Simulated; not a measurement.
# C4Li4, r2SCAN: a self-consistent calculation at fixed positions

Program: an electronic-structure code (development build), plane waves with its own PAW datasets. The cell is disordered. It was generated, and needn't be a real material.

## Input

Lengths are in Å, energies in eV and positions fractional. Keys for the starting density, mixing and convergence are left out.

```yaml
crystal:
  lattice:
    - [4.45179, 0.716964, 0.117236]
    - [-0.137302, 4.674278, -0.461339]
    - [-0.892687, 0.051846, 5.104986]
  atoms:
    - { symbol: C, position: [0.748461, 0.121837, 0.525318] }
    - { symbol: C, position: [0.213758, 0.753695, 0.773202] }
    - { symbol: C, position: [0.94373, 0.581178, 0.01209] }
    - { symbol: C, position: [0.369936, 0.902199, 0.453753] }
    - { symbol: Li, position: [0.90286, 0.06678, 0.109669] }
    - { symbol: Li, position: [0.34946, 0.380373, 0.291433] }
    - { symbol: Li, position: [0.200995, 0.252836, 0.75213] }
    - { symbol: Li, position: [0.837638, 0.631483, 0.443596] }
kpoints:
  mp_grid: { grid: [4, 4, 4], shift: [0.5, 0.0, 0.0] }
magnetization:
  spin_polarized: false
scf:
  occupations: { method: fermi_dirac }
  lower_state_search: "off"
hamiltonian:
  pseudopotentials: { kind: paw }
  xc: r2scan
basis:
  ecutwfc: 500
```

## Result

- Free energy: -1813.3394 eV per cell, -226.6674 eV per atom (its zero depends on the PAW datasets)
- Energy extrapolated to zero smearing: -1813.2996 eV per cell
- Valence electrons: 28
- k-points at the start of the run: 32
- Spin: not polarised

Electrons near each atom are the smooth valence density's integral over a sphere (radii in Å: C 1.06, Li 1.40). The spheres may overlap, only waves up to 11 Å⁻¹ are summed, and the values aren't ionic charges.

| Atom | Electrons |
|---|---|
| C 1 | 3.20 |
| C 2 | 3.14 |
| C 3 | 3.18 |
| C 4 | 3.19 |
| Li 5 | 2.68 |
| Li 6 | 2.73 |
| Li 7 | 2.90 |
| Li 8 | 2.82 |

Long-wave Fourier components of the smooth valence density, as the integral over the cell of the density times exp(-iG·r), in electrons:

| h k l | d, Å | Re | Im |
|---|---|---|---|
| 0 0 1 | 5.119 | -3.62 | 0.37 |
| 0 1 0 | 4.651 | 1.05 | 1.31 |
| 1 0 0 | 4.434 | 3.92 | -1.75 |
| 1 0 -1 | 3.599 | 1.78 | -1.86 |
| 0 1 -1 | 3.559 | -2.22 | -0.10 |
| 1 1 0 | 3.414 | -0.77 | 1.54 |
| 0 1 1 | 3.337 | -3.93 | 0.96 |
| 1 0 1 | 3.149 | 7.45 | 0.54 |
| 1 1 -1 | 3.062 | -1.21 | 0.44 |
| 1 -1 0 | 3.037 | -2.38 | -0.21 |
| 1 -1 -1 | 2.671 | 1.26 | 2.30 |
| 1 1 1 | 2.661 | 1.34 | 1.09 |
| 0 0 2 | 2.559 | 1.61 | 1.05 |
| 1 -1 1 | 2.557 | 1.48 | -1.55 |

This state isn't known to be the ground state.
